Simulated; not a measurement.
# F6TiCs2Sn, a composed functional: a self-consistent calculation at fixed positions

Program: an electronic-structure code (development build), plane waves with its own PAW datasets. The cell is a known structure type with other elements put in, at an estimated volume. It was generated, and needn't be a real material.

## Input

Lengths are in Å, energies in eV and positions fractional. Keys for the starting density, mixing and convergence are left out.

```yaml
crystal:
  lattice:
    - [0.0, 4.34216, 4.34216]
    - [4.34216, 0.0, 4.34216]
    - [4.34216, 4.34216, 0.0]
  atoms:
    - { symbol: F, position: [0.7807, 0.2193, 0.2193] }
    - { symbol: F, position: [0.2193, 0.7807, 0.2193] }
    - { symbol: F, position: [0.2193, 0.7807, 0.7807] }
    - { symbol: F, position: [0.7807, 0.2193, 0.7807] }
    - { symbol: F, position: [0.2193, 0.2193, 0.7807] }
    - { symbol: F, position: [0.7807, 0.7807, 0.2193] }
    - { symbol: Ti, position: [0.0, 0.0, 0.0] }
    - { symbol: Cs, position: [0.25, 0.25, 0.25] }
    - { symbol: Cs, position: [0.75, 0.75, 0.75] }
    - { symbol: Sn, position: [0.5, 0.5, 0.5] }
kpoints:
  mp_grid: { grid: [2, 2, 2], shift: [0, 0, 0] }
magnetization:
  spin_polarized: false
scf:
  occupations: { method: methfessel_paxton, width: 0.0649 }
hamiltonian:
  pseudopotentials: { kind: paw }
  xc:
    exchange: hjs_pbesol
    correlation: pbesol
    exx: { coeff: 0.167, omega: 0.227 }
basis:
  ecutwfc: 420
```

## Result

The hybrid ran on the mesh above. Its free energy and density were then corrected to a 4×4×4 mesh, by adding the change that a PBEsol run showed between the two meshes.

- Free energy: -24472.4346 eV per cell, -2447.2435 eV per atom (its zero depends on the PAW datasets)
- Valence electrons: 86
- k-points at the start of the run: 3
- Spin: not polarised

Electrons near each atom are the smooth valence density's integral over a sphere (radii in Å: F 0.96, Ti 1.40, Cs 1.40, Sn 1.40). The spheres may overlap, only waves up to 11 Å⁻¹ are summed, and the values aren't ionic charges.

| Atom | Electrons |
|---|---|
| F 1 | 6.76 |
| F 2 | 6.76 |
| F 3 | 6.76 |
| F 4 | 6.76 |
| F 5 | 6.76 |
| F 6 | 6.76 |
| Ti 7 | 12.30 |
| Cs 8 | 6.72 |
| Cs 9 | 6.72 |
| Sn 10 | 12.07 |

Long-wave Fourier components of the smooth valence density, as its integral over the cell times exp(-iG·r), in electrons:

| h k l | d, Å | Re | Im |
|---|---|---|---|
| 0 0 1 | 5.014 | 5.95 | 0.00 |
| 0 1 0 | 5.014 | 5.95 | 0.00 |
| 1 0 0 | 5.014 | 5.95 | 0.00 |
| 1 1 1 | 5.014 | 5.95 | 0.00 |
| 0 1 1 | 4.342 | 22.6 | 0.00 |
| 1 0 1 | 4.342 | 22.6 | 0.00 |
| 1 1 0 | 4.342 | 22.6 | 0.00 |
| 0 1 -1 | 3.070 | 12.4 | 0.00 |
| 1 0 -1 | 3.070 | 12.4 | 0.00 |
| 1 1 2 | 3.070 | 12.4 | 0.00 |
| 1 2 1 | 3.070 | 12.4 | 0.00 |
| 1 -1 0 | 3.070 | 12.4 | 0.00 |
| 2 1 1 | 3.070 | 12.4 | 0.00 |
| 0 1 2 | 2.618 | -2.39 | 0.00 |

This state isn't known to be the ground state.
